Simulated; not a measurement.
# Nb2Bi4S8Cu2, PBE: a self-consistent calculation at fixed positions

Program: an electronic-structure code (development build), plane waves with its own PAW datasets. The cell is a known structure type with other elements put in, at an estimated volume. It was generated, and needn't be a real material.

## Input

Lengths are in Å, energies in eV and positions fractional. Keys for the starting density, mixing and convergence are left out.

```yaml
crystal:
  lattice:
    - [-5.304006, 0.0, 0.0]
    - [2.652003, 0.0, 11.300621]
    - [2.652003, 6.40119, 0.0]
  atoms:
    - { symbol: Nb, position: [0.625, 0.25, 0.25] }
    - { symbol: Nb, position: [0.375, 0.75, 0.75] }
    - { symbol: Bi, position: [0.4472, 0.8944, 0.25] }
    - { symbol: Bi, position: [0.8028, 0.6056, 0.25] }
    - { symbol: Bi, position: [0.5528, 0.1056, 0.75] }
    - { symbol: Bi, position: [0.1972, 0.3944, 0.75] }
    - { symbol: S, position: [0.53889, 0.35872, 0.44486] }
    - { symbol: S, position: [0.81983, 0.35872, 0.05514] }
    - { symbol: S, position: [0.23531, 0.14128, 0.05514] }
    - { symbol: S, position: [0.90597, 0.14128, 0.44486] }
    - { symbol: S, position: [0.46111, 0.64128, 0.55514] }
    - { symbol: S, position: [0.18017, 0.64128, 0.94486] }
    - { symbol: S, position: [0.76469, 0.85872, 0.94486] }
    - { symbol: S, position: [0.09403, 0.85872, 0.55514] }
    - { symbol: Cu, position: [0.125, 0.25, 0.25] }
    - { symbol: Cu, position: [0.875, 0.75, 0.75] }
kpoints:
  mp_grid: { grid: [4, 2, 3], shift: [0.5, 0.0, 0.5] }
magnetization:
  spin_polarized: false
scf:
  occupations: { method: gaussian, width: 0.0415 }
  lower_state_search: "off"
hamiltonian:
  pseudopotentials: { kind: paw }
  xc: pbe
basis:
  ecutwfc: 420
```

## Result

- Free energy: -79157.3099 eV per cell, -4947.3319 eV per atom (its zero depends on the PAW datasets)
- Energy extrapolated to zero smearing: -79157.3036 eV per cell
- Valence electrons: 172
- k-points at the start of the run: 12
- Spin: not polarised

Electrons near each atom are the smooth valence density's integral over a sphere (radii in Å: Nb 1.40, Bi 1.40, S 1.32, Cu 1.40). The spheres may overlap, only waves up to 11 Å⁻¹ are summed, and the values aren't ionic charges.

| Atom | Electrons |
|---|---|
| Nb 1 | 12.39 |
| Nb 2 | 12.39 |
| Bi 3 | 12.57 |
| Bi 4 | 12.57 |
| Bi 5 | 12.57 |
| Bi 6 | 12.57 |
| S 7 | 5.53 |
| S 8 | 5.54 |
| S 9 | 5.53 |
| S 10 | 5.54 |
| S 11 | 5.53 |
| S 12 | 5.54 |
| S 13 | 5.53 |
| S 14 | 5.54 |
| Cu 15 | 19.16 |
| Cu 16 | 19.16 |

Long-wave Fourier components of the smooth valence density, as its integral over the cell times exp(-iG·r), in electrons:

| h k l | d, Å | Re | Im |
|---|---|---|---|
| 0 2 0 | 5.650 | -51.9 | 0.00 |
| 0 1 1 | 5.570 | -36.1 | 0.00 |
| 0 1 -1 | 5.570 | 36.1 | 0.00 |
| 1 0 0 | 4.789 | -0.60 | 0.00 |
| 1 0 -1 | 4.789 | -0.60 | 0.00 |
| 1 -1 0 | 4.789 | -0.61 | 0.00 |
| 1 -1 -1 | 4.789 | 0.60 | 0.00 |
| 1 1 0 | 4.108 | -27.2 | 0.00 |
| 1 1 -1 | 4.108 | 27.2 | 0.00 |
| 1 -2 0 | 4.108 | -27.1 | 0.00 |
| 1 -2 -1 | 4.108 | -27.2 | 0.00 |
| 1 2 0 | 3.322 | -1.99 | 0.00 |
| 1 2 -1 | 3.322 | -1.99 | 0.00 |
| 1 -3 0 | 3.322 | -2.00 | 0.00 |

This state isn't known to be the ground state.
